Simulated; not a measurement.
# TeBa2O6Ca, PBE: a self-consistent calculation at fixed positions

Program: an electronic-structure code (development build), plane waves with its own PAW datasets. The cell is a known structure type with other elements put in, then strained and with its atoms displaced. It was generated, and needn't be a real material.

## Input

Lengths are in Å, energies in eV and positions fractional. Keys for the starting density, mixing and convergence are left out.

```yaml
crystal:
  lattice:
    - [0.000222, 5.886457, -0.103861]
    - [6.143182, 0.000222, 0.003684]
    - [3.069086, 3.017104, -4.347255]
  atoms:
    - { symbol: Te, position: [0.992349, 0.993084, 0.004434], spin: 0.1 }
    - { symbol: Ba, position: [0.75725, 0.256061, 0.496728], spin: 0.1 }
    - { symbol: Ba, position: [0.249308, 0.756026, 0.496249], spin: 0.1 }
    - { symbol: O, position: [0.255477, 0.204247, 0.998543], spin: 0.1 }
    - { symbol: O, position: [0.213645, 0.747247, 0.992962], spin: 0.1 }
    - { symbol: O, position: [0.73808, 0.796654, 0.994054], spin: 0.1 }
    - { symbol: O, position: [0.795592, 0.254849, 0.996036], spin: 0.1 }
    - { symbol: O, position: [0.226436, 0.234864, 0.540055], spin: 0.1 }
    - { symbol: O, position: [0.767624, 0.765879, 0.467905], spin: 0.1 }
    - { symbol: Ca, position: [0.501087, 0.50201, 0.006517], spin: 0.1 }
kpoints:
  mp_grid: { grid: [4, 4, 4], shift: [0.0, 0.0, 0.0] }
magnetization:
  spin_polarized: true
scf:
  occupations: { method: fermi_dirac, width: 0.0311 }
hamiltonian:
  pseudopotentials: { kind: paw }
  xc: pbe
basis:
  ecutwfc: 420
total_charge: -1.0
```

## Result

- Free energy: -24097.0461 eV per cell, -2409.7046 eV per atom (its zero depends on the PAW datasets)
- Energy extrapolated to zero smearing: -24097.0403 eV per cell
- Valence electrons: 83
- k-points at the start of the run: 36
- Spin: collinear
- Total spin moment of the cell: about 0.4 μB

Electrons near each atom are the smooth valence density's integral over a sphere (radii in Å: Te 1.40, Ba 1.40, O 0.95, Ca 1.40). The spheres may overlap, only waves up to 11 Å⁻¹ are summed, and the values aren't ionic charges. The spin moments are the program's own, from other spheres that don't overlap.

| Atom | Electrons | Spin moment, μB |
|---|---|---|
| Te 1 | 15.04 | 0.06 |
| Ba 2 | 7.39 | 0.00 |
| Ba 3 | 7.39 | 0.00 |
| O 4 | 5.71 | 0.04 |
| O 5 | 5.72 | 0.04 |
| O 6 | 5.74 | 0.04 |
| O 7 | 5.73 | 0.04 |
| O 8 | 5.72 | 0.03 |
| O 9 | 5.71 | 0.04 |
| Ca 10 | 8.82 | 0.02 |

Long-wave Fourier components of the smooth valence density, as its integral over the cell times exp(-iG·r), in electrons:

| h k l | d, Å | Re | Im |
|---|---|---|---|
| 0 1 0 | 5.000 | 8.76 | 0.61 |
| 0 1 1 | 4.994 | 8.89 | 0.60 |
| 1 0 1 | 4.935 | 7.65 | 0.57 |
| 1 0 0 | 4.777 | 8.57 | 0.55 |
| 0 0 1 | 4.295 | 18.7 | 0.01 |
| 1 1 1 | 4.249 | 18.2 | 0.19 |
| 1 -1 0 | 4.249 | 18.0 | 0.59 |
| 0 2 1 | 3.072 | 14.4 | -0.82 |
| 1 -1 1 | 3.061 | 12.8 | 0.18 |
| 1 1 2 | 3.058 | 12.9 | -0.34 |
| 1 1 0 | 2.985 | 12.5 | -0.27 |
| 1 -1 -1 | 2.982 | 12.5 | 0.63 |
| 2 0 1 | 2.942 | 13.5 | -0.09 |
| 1 0 2 | 2.611 | 2.25 | 0.51 |

This state isn't known to be the ground state.
